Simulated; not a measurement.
# Cu2O4Na2, a composed functional: a self-consistent calculation at fixed positions

Program: an electronic-structure code (development build), plane waves with its own PAW datasets. The cell is a known structure type with other elements put in, at an estimated volume. It was generated, and needn't be a real material.

## Input

Lengths are in Å, energies in eV and positions fractional. Keys for the starting density, mixing and convergence are left out.

```yaml
crystal:
  lattice:
    - [4.23534145, 0.0, 0.0]
    - [2.11767072, -5.32518809, 0.0]
    - [0.0, 0.0, -4.81127706]
  atoms:
    - { symbol: Cu, position: [0.0, 0.0, 0.75] }
    - { symbol: Cu, position: [0.0, 0.0, 0.25] }
    - { symbol: O, position: [0.104, 0.792, 0.0] }
    - { symbol: O, position: [0.896, 0.208, 0.5] }
    - { symbol: O, position: [0.896, 0.208, 0.0] }
    - { symbol: O, position: [0.104, 0.792, 0.5] }
    - { symbol: Na, position: [0.308, 0.384, 0.75] }
    - { symbol: Na, position: [0.692, 0.616, 0.25] }
kpoints:
  mp_grid: { grid: [5, 4, 4], shift: [0.5, 0.5, 0.5] }
magnetization:
  spin_polarized: false
scf:
  occupations: { method: cold, width: 0.0698 }
  lower_state_search: "off"
hamiltonian:
  pseudopotentials: { kind: paw }
  xc: { exchange: { rpbe: 0.47, rpw86: 0.53 }, correlation: lyp }
basis:
  ecutwfc: 420
```

## Result

- Free energy: -18554.6648 eV per cell, -2319.3331 eV per atom (its zero depends on the PAW datasets)
- Energy extrapolated to zero smearing: -18554.6648 eV per cell
- Valence electrons: 80
- k-points at the start of the run: 20
- Spin: not polarised

Electrons near each atom are the smooth valence density's integral over a sphere (radii in Å: Cu 1.40, O 0.95, Na 1.40). The spheres may overlap, only waves up to 11 Å⁻¹ are summed, and the values aren't ionic charges.

| Atom | Electrons |
|---|---|
| Cu 1 | 22.50 |
| Cu 2 | 22.50 |
| O 3 | 5.97 |
| O 4 | 5.97 |
| O 5 | 5.97 |
| O 6 | 5.97 |
| Na 7 | 8.27 |
| Na 8 | 8.27 |

Long-wave Fourier components of the smooth valence density, as its integral over the cell times exp(-iG·r), in electrons:

| h k l | d, Å | Re | Im |
|---|---|---|---|
| 0 1 0 | 5.325 | 28.1 | 0.00 |
| 1 0 0 | 3.936 | 42.9 | 0.00 |
| 1 1 0 | 3.936 | 42.9 | 0.00 |
| 0 1 1 | 3.570 | 9.45 | 0.00 |
| 0 1 -1 | 3.570 | -9.45 | 0.00 |
| 1 0 1 | 3.046 | 12.5 | 0.00 |
| 1 0 -1 | 3.046 | -12.5 | 0.00 |
| 1 1 1 | 3.046 | -12.5 | 0.00 |
| 1 1 -1 | 3.046 | 12.5 | 0.00 |
| 1 2 0 | 2.721 | 32.2 | 0.00 |
| 1 -1 0 | 2.721 | 32.2 | 0.00 |
| 0 2 0 | 2.663 | 14.1 | 0.00 |
| 0 0 2 | 2.406 | -22.3 | 0.00 |
| 1 2 1 | 2.368 | 5.51 | 0.00 |

This state isn't known to be the ground state.
